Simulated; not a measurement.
# FeSnRu2, a composed functional: a self-consistent calculation at fixed positions

Program: an electronic-structure code (development build), plane waves with its own PAW datasets. The cell matches entry 1523355 of the Crystallography Open Database, at 1.012 times its volume per atom.

## Input

Lengths are in Å, energies in eV and positions fractional. Keys for the starting density, mixing and convergence are left out.

```yaml
crystal:
  lattice:
    - [0.0, 3.113122, 3.113122]
    - [3.113122, 0.0, 3.113122]
    - [3.113122, 3.113122, 0.0]
  atoms:
    - { symbol: Fe, position: [0.0, 0.0, 0.0] }
    - { symbol: Sn, position: [0.5, 0.5, 0.5] }
    - { symbol: Ru, position: [0.25, 0.25, 0.25] }
    - { symbol: Ru, position: [0.75, 0.75, 0.75] }
kpoints:
  mp_grid: { grid: [5, 5, 5], shift: [0.0, 0.0, 0.0] }
magnetization:
  spin_polarized: false
scf:
  occupations: { method: cold, width: 0.0425 }
  lower_state_search: "off"
hamiltonian:
  pseudopotentials: { kind: paw }
  xc: { exchange: { pbe: 0.4, rpbe: 0.6 }, correlation: pbesol }
basis:
  ecutwfc: 420
```

## Result

- Free energy: -22308.1158 eV per cell, -5577.0289 eV per atom (its zero depends on the PAW datasets)
- Energy extrapolated to zero smearing: -22308.1159 eV per cell
- Valence electrons: 62
- k-points at the start of the run: 10
- Spin: not polarised

Electrons near each atom are the smooth valence density's integral over a sphere (radii in Å: Fe 1.40, Sn 1.40, Ru 1.40). The spheres may overlap, only waves up to 11 Å⁻¹ are summed, and the values aren't ionic charges.

| Atom | Electrons |
|---|---|
| Fe 1 | 15.68 |
| Sn 2 | 12.63 |
| Ru 3 | 15.17 |
| Ru 4 | 15.17 |

Long-wave Fourier components of the smooth valence density, as its integral over the cell times exp(-iG·r), in electrons:

| h k l | d, Å | Re | Im |
|---|---|---|---|
| 0 0 1 | 3.595 | 3.18 | 0.00 |
| 0 1 0 | 3.595 | 3.18 | 0.00 |
| 1 0 0 | 3.595 | 3.18 | 0.00 |
| 1 1 1 | 3.595 | 3.18 | 0.00 |
| 0 1 1 | 3.113 | 0.13 | 0.00 |
| 1 0 1 | 3.113 | 0.13 | 0.00 |
| 1 1 0 | 3.113 | 0.13 | 0.00 |
| 0 1 -1 | 2.201 | 28.4 | 0.00 |
| 1 0 -1 | 2.201 | 28.4 | 0.00 |
| 1 1 2 | 2.201 | 28.4 | 0.00 |
| 1 2 1 | 2.201 | 28.4 | 0.00 |
| 1 -1 0 | 2.201 | 28.4 | 0.00 |
| 2 1 1 | 2.201 | 28.4 | 0.00 |
| 0 1 2 | 1.877 | 3.09 | 0.00 |

This state isn't known to be the ground state.
